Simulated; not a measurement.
# Zn6P6Yb3, r2SCAN: a self-consistent calculation at fixed positions

Program: an electronic-structure code (development build), plane waves with its own PAW datasets. The cell is a slab in vacuum. It was generated, and needn't be a real material.

## Input

Lengths are in Å, energies in eV and positions fractional. Keys for the starting density, mixing and convergence are left out.

```yaml
crystal:
  lattice:
    - [4.000237, 0.0, 0.0]
    - [-2.017934, 7.551019, 0.0]
    - [0.0, 0.0, 25.26344754]
  atoms:
    - { symbol: Zn, position: [0.41593, 0.598108, 0.33645448] }
    - { symbol: Zn, position: [0.800313, 0.386719, 0.46823843] }
    - { symbol: Zn, position: [0.225407, 0.188118, 0.58254325] }
    - { symbol: Zn, position: [0.784873, 0.315382, 0.35185137] }
    - { symbol: Zn, position: [0.152275, 0.092544, 0.47445491] }
    - { symbol: Zn, position: [0.534046, 0.891286, 0.59437591] }
    - { symbol: P, position: [0.625457, 0.097226, 0.41900729] }
    - { symbol: P, position: [0.087178, 0.887584, 0.54883335] }
    - { symbol: P, position: [0.452342, 0.66352, 0.66354553] }
    - { symbol: P, position: [0.925017, 0.617554, 0.39611284] }
    - { symbol: P, position: [0.32244, 0.414823, 0.51476871] }
    - { symbol: P, position: [0.683203, 0.193292, 0.6379518] }
    - { symbol: Yb, position: [0.099124, 0.957407, 0.35546582] }
    - { symbol: Yb, position: [0.526125, 0.764556, 0.47008871] }
    - { symbol: Yb, position: [0.828135, 0.520867, 0.59140638] }
kpoints:
  mp_grid: { grid: [5, 3, 1], shift: [0.0, 0.0, 0.0] }
magnetization:
  spin_polarized: false
scf:
  occupations: { method: fermi_dirac }
  lower_state_search: standard
hamiltonian:
  pseudopotentials: { kind: paw }
  xc: r2scan
efield:
  axis: 3
  dipole_correction: true
basis:
  ecutwfc: 500
```

## Result

- Free energy: -65930.8084 eV per cell, -4395.3872 eV per atom (its zero depends on the PAW datasets)
- Energy extrapolated to zero smearing: -65930.5680 eV per cell
- Valence electrons: 174
- k-points at the start of the run: 8
- Spin: not polarised

Electrons near each atom are the smooth valence density's integral over a sphere (radii in Å: Zn 1.40, P 1.39, Yb 1.40). The spheres may overlap, only waves up to 11 Å⁻¹ are summed, and the values aren't ionic charges.

| Atom | Electrons |
|---|---|
| Zn 1 | 11.05 |
| Zn 2 | 11.47 |
| Zn 3 | 11.49 |
| Zn 4 | 11.11 |
| Zn 5 | 11.40 |
| Zn 6 | 11.57 |
| P 7 | 4.80 |
| P 8 | 4.84 |
| P 9 | 4.11 |
| P 10 | 4.64 |
| P 11 | 4.76 |
| P 12 | 4.38 |
| Yb 13 | 22.04 |
| Yb 14 | 22.05 |
| Yb 15 | 22.03 |

Long-wave Fourier components of the smooth valence density, as its integral over the cell times exp(-iG·r), in electrons:

| h k l | d, Å | Re | Im |
|---|---|---|---|
| 0 0 1 | 25.263 | -139 | -17.2 |
| 0 0 2 | 12.632 | 58.1 | 14.9 |
| 0 0 3 | 8.421 | 12.5 | 5.98 |
| 0 1 0 | 7.551 | 0.67 | 11.0 |
| 0 1 1 | 7.235 | 2.18 | -18.9 |
| 0 1 -1 | 7.235 | -3.94 | 1.84 |
| 0 1 2 | 6.481 | -4.14 | 19.6 |
| 0 1 -2 | 6.481 | 5.42 | -12.3 |
| 0 0 4 | 6.316 | -35.8 | -24.2 |
| 0 1 3 | 5.622 | 5.73 | -15.3 |
| 0 1 -3 | 5.622 | -4.10 | 12.8 |
| 0 0 5 | 5.053 | 16.8 | 17.1 |
| 0 1 4 | 4.845 | -6.27 | 8.62 |
| 0 1 -4 | 4.845 | 2.89 | -2.91 |

This state isn't known to be the ground state.
